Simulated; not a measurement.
# Te2Er2, PBE: a self-consistent calculation at fixed positions

Program: an electronic-structure code (development build), plane waves with its own PAW datasets. The cell is a known structure type with other elements put in, at an estimated volume. It was generated, and needn't be a real material.

## Input

Lengths are in Å, energies in eV and positions fractional. Keys for the starting density, mixing and convergence are left out.

```yaml
crystal:
  lattice:
    - [3.65626943, 0.0, 0.0]
    - [0.0, 7.31253886, 0.0]
    - [0.0, 0.0, 3.65626943]
  atoms:
    - { symbol: Te, position: [0.5, 0.25, 0.5] }
    - { symbol: Te, position: [0.5, 0.75, 0.5] }
    - { symbol: Er, position: [0.0, 0.0, 0.0], spin: 3.0 }
    - { symbol: Er, position: [0.0, 0.5, 0.0], spin: 3.0 }
kpoints:
  mp_grid: { grid: [5, 3, 5], shift: [0.5, 0.0, 0.5] }
magnetization:
  spin_polarized: true
scf:
  occupations: { method: fermi_dirac }
hamiltonian:
  pseudopotentials: { kind: paw }
  xc: pbe
basis:
  ecutwfc: 420
```

## Result

- Free energy: -38139.0361 eV per cell, -9534.7590 eV per atom (its zero depends on the PAW datasets)
- Energy extrapolated to zero smearing: -38138.8733 eV per cell
- Valence electrons: 76
- k-points at the start of the run: 38 (the crystal's symmetry wasn't imposed)
- Spin: collinear
- Total spin moment of the cell: about 4.9 μB

Electrons near each atom are the smooth valence density's integral over a sphere (radii in Å: Te 1.40, Er 1.40). The spheres may overlap, only waves up to 11 Å⁻¹ are summed, and the values aren't ionic charges. The spin moments are the program's own, from other spheres that don't overlap.

| Atom | Electrons | Spin moment, μB |
|---|---|---|
| Te 1 | 14.35 | 0.00 |
| Te 2 | 14.35 | 0.00 |
| Er 3 | 20.01 | 2.42 |
| Er 4 | 20.01 | 2.42 |

Long-wave Fourier components of the smooth valence density, as its integral over the cell times exp(-iG·r), in electrons:

| h k l | d, Å | Re | Im |
|---|---|---|---|
| 0 0 1 | 3.656 | 10.5 | 0.00 |
| 0 2 0 | 3.656 | 10.5 | 0.00 |
| 1 0 0 | 3.656 | 10.5 | 0.00 |
| 0 2 1 | 2.585 | 42.4 | 0.00 |
| 0 2 -1 | 2.585 | 42.4 | 0.00 |
| 1 0 1 | 2.585 | 42.4 | 0.00 |
| 1 0 -1 | 2.585 | 42.4 | 0.00 |
| 1 2 0 | 2.585 | 42.4 | 0.00 |
| 1 -2 0 | 2.585 | 42.4 | 0.00 |
| 1 2 1 | 2.111 | 9.07 | 0.00 |
| 1 2 -1 | 2.111 | 9.07 | 0.00 |
| 1 -2 1 | 2.111 | 9.07 | 0.00 |
| 1 -2 -1 | 2.111 | 9.07 | 0.00 |
| 0 0 2 | 1.828 | 28.7 | 0.00 |

This state isn't known to be the ground state. An open f shell has many self-consistent states, and a run often ends in a higher one.
